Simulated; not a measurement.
# In2Ce2Lu4O2, PBE: a self-consistent calculation at fixed positions

Program: an electronic-structure code (development build), plane waves with its own PAW datasets. The cell is a known structure type with other elements put in, then strained and with its atoms displaced. It was generated, and needn't be a real material.

## Input

Lengths are in Å, energies in eV and positions fractional. Keys for the starting density, mixing and convergence are left out.

```yaml
crystal:
  lattice:
    - [-0.00553, 0.078299, 4.071623]
    - [0.038803, -8.668409, -0.168136]
    - [6.173761, 0.018587, 2.027212]
  atoms:
    - { symbol: In, position: [0.496573, 0.513151, 0.000562] }
    - { symbol: In, position: [0.00956, 0.00585, 0.987375] }
    - { symbol: Ce, position: [0.252268, 0.803005, 0.478777] }
    - { symbol: Ce, position: [0.754502, 0.195098, 0.532577] }
    - { symbol: Lu, position: [0.543511, 0.79826, 0.922513] }
    - { symbol: Lu, position: [0.466342, 0.20129, 0.095574] }
    - { symbol: O, position: [0.892827, 0.948886, 0.314402] }
    - { symbol: O, position: [0.212079, 0.046671, 0.667014] }
    - { symbol: Lu, position: [0.861708, 0.532483, 0.289528] }
    - { symbol: Lu, position: [0.16988, 0.471514, 0.719004] }
kpoints:
  mp_grid: { grid: [5, 2, 3], shift: [0.0, 0.0, 0.0] }
magnetization:
  spin_polarized: false
scf:
  occupations: { method: fermi_dirac }
  lower_state_search: "off"
hamiltonian:
  pseudopotentials: { kind: paw }
  xc: pbe
basis:
  ecutwfc: 420
```

## Result

- Free energy: -84406.9516 eV per cell, -8440.6952 eV per atom (its zero depends on the PAW datasets)
- Energy extrapolated to zero smearing: -84406.6450 eV per cell
- Valence electrons: 162
- k-points at the start of the run: 16
- Spin: not polarised

Electrons near each atom are the smooth valence density's integral over a sphere (radii in Å: In 1.40, Ce 1.40, Lu 1.40, O 0.95). The spheres may overlap, only waves up to 11 Å⁻¹ are summed, and the values aren't ionic charges.

| Atom | Electrons |
|---|---|
| In 1 | 12.14 |
| In 2 | 12.09 |
| Ce 3 | 9.40 |
| Ce 4 | 9.38 |
| Lu 5 | 23.13 |
| Lu 6 | 23.04 |
| O 7 | 5.59 |
| O 8 | 5.65 |
| Lu 9 | 23.04 |
| Lu 10 | 23.05 |

Long-wave Fourier components of the smooth valence density, as its integral over the cell times exp(-iG·r), in electrons:

| h k l | d, Å | Re | Im |
|---|---|---|---|
| 0 1 0 | 8.663 | -14.2 | 1.35 |
| 0 0 1 | 6.176 | 27.6 | -0.69 |
| 0 1 1 | 5.048 | 2.53 | 1.21 |
| 0 1 -1 | 5.011 | 17.7 | 1.49 |
| 0 2 0 | 4.332 | 21.0 | -3.29 |
| 1 0 0 | 3.868 | -10.6 | -3.50 |
| 1 0 1 | 3.862 | -8.11 | -1.31 |
| 1 -1 0 | 3.584 | -4.05 | -0.09 |
| 1 -1 1 | 3.573 | -21.7 | 5.50 |
| 0 2 1 | 3.559 | -29.7 | 1.54 |
| 0 2 -1 | 3.534 | 6.87 | -3.03 |
| 1 1 1 | 3.483 | -6.74 | 0.72 |
| 1 1 0 | 3.482 | -15.4 | 1.30 |
| 0 0 2 | 3.088 | 4.02 | -0.20 |

This state isn't known to be the ground state.
